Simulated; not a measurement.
# H4P2O8Cs2, a composed functional: a self-consistent calculation at fixed positions

Program: an electronic-structure code (development build), plane waves with its own PAW datasets. The cell is strained, with displaced atoms. It was generated, and needn't be a real material.

## Input

Lengths are in Å, energies in eV and positions fractional. Keys for the starting density, mixing and convergence are left out.

```yaml
crystal:
  lattice:
    - [7.955193, 0.097687, -0.004541]
    - [0.078733, 6.25788, 0.030136]
    - [-1.498954, 0.003623, 4.715641]
  atoms:
    - { symbol: H, position: [0.355998, 0.755147, 0.170355] }
    - { symbol: H, position: [0.65674, 0.261072, 0.82061] }
    - { symbol: P, position: [0.243158, 0.763192, 0.533793] }
    - { symbol: P, position: [0.763653, 0.251647, 0.468581] }
    - { symbol: H, position: [0.004831, 0.503564, 0.525118] }
    - { symbol: H, position: [0.991821, 0.992286, 0.482636] }
    - { symbol: O, position: [0.323971, 0.754684, 0.851244] }
    - { symbol: O, position: [0.672317, 0.262131, 0.160869] }
    - { symbol: O, position: [0.4033, 0.740394, 0.398958] }
    - { symbol: O, position: [0.595525, 0.25834, 0.602341] }
    - { symbol: Cs, position: [0.255286, 0.246689, 0.042287] }
    - { symbol: Cs, position: [0.729262, 0.751148, 0.963408] }
    - { symbol: O, position: [0.118537, 0.953145, 0.403432] }
    - { symbol: O, position: [0.870322, 0.440096, 0.575829] }
    - { symbol: O, position: [0.144058, 0.534544, 0.44135] }
    - { symbol: O, position: [0.863129, 0.039734, 0.57264] }
kpoints:
  mp_grid: { grid: [3, 3, 4], shift: [0.0, 0.0, 0.5] }
magnetization:
  spin_polarized: false
scf:
  occupations: { method: fermi_dirac }
  lower_state_search: "off"
hamiltonian:
  pseudopotentials: { kind: paw }
  xc: { exchange: r2scan, correlation: pbe }
basis:
  ecutwfc: 500
```

## Result

- Free energy: -17511.7716 eV per cell, -1094.4857 eV per atom (its zero depends on the PAW datasets)
- Energy extrapolated to zero smearing: -17511.7716 eV per cell
- Valence electrons: 80
- k-points at the start of the run: 18
- Spin: not polarised

Electrons near each atom are the smooth valence density's integral over a sphere (radii in Å: H 0.66, P 1.39, O 0.95, Cs 1.40). The spheres may overlap, only waves up to 11 Å⁻¹ are summed, and the values aren't ionic charges.

| Atom | Electrons |
|---|---|
| H 1 | 0.82 |
| H 2 | 0.89 |
| P 3 | 9.07 |
| P 4 | 9.97 |
| H 5 | 0.68 |
| H 6 | 0.76 |
| O 7 | 5.96 |
| O 8 | 5.99 |
| O 9 | 5.96 |
| O 10 | 5.94 |
| Cs 11 | 6.70 |
| Cs 12 | 6.70 |
| O 13 | 5.99 |
| O 14 | 6.05 |
| O 15 | 5.85 |
| O 16 | 5.98 |

Long-wave Fourier components of the smooth valence density, as its integral over the cell times exp(-iG·r), in electrons:

| h k l | d, Å | Re | Im |
|---|---|---|---|
| 1 0 0 | 7.578 | 0.70 | 0.04 |
| 0 1 0 | 6.256 | -0.45 | -0.65 |
| 1 1 0 | 4.889 | 17.5 | -0.68 |
| 1 -1 0 | 4.763 | -15.1 | 1.04 |
| 0 0 1 | 4.715 | -17.6 | -0.46 |
| 1 0 -1 | 4.693 | -6.12 | -0.39 |
| 2 0 0 | 3.789 | -16.5 | -0.67 |
| 0 1 1 | 3.783 | -1.00 | 0.25 |
| 1 1 -1 | 3.767 | -15.6 | -0.51 |
| 0 1 -1 | 3.748 | 2.49 | 1.58 |
| 1 -1 -1 | 3.741 | 15.7 | 0.19 |
| 1 0 1 | 3.549 | -14.6 | -0.60 |
| 2 0 -1 | 3.521 | -0.43 | -0.87 |
| 2 1 0 | 3.280 | -10.1 | 0.76 |

This state isn't known to be the ground state.
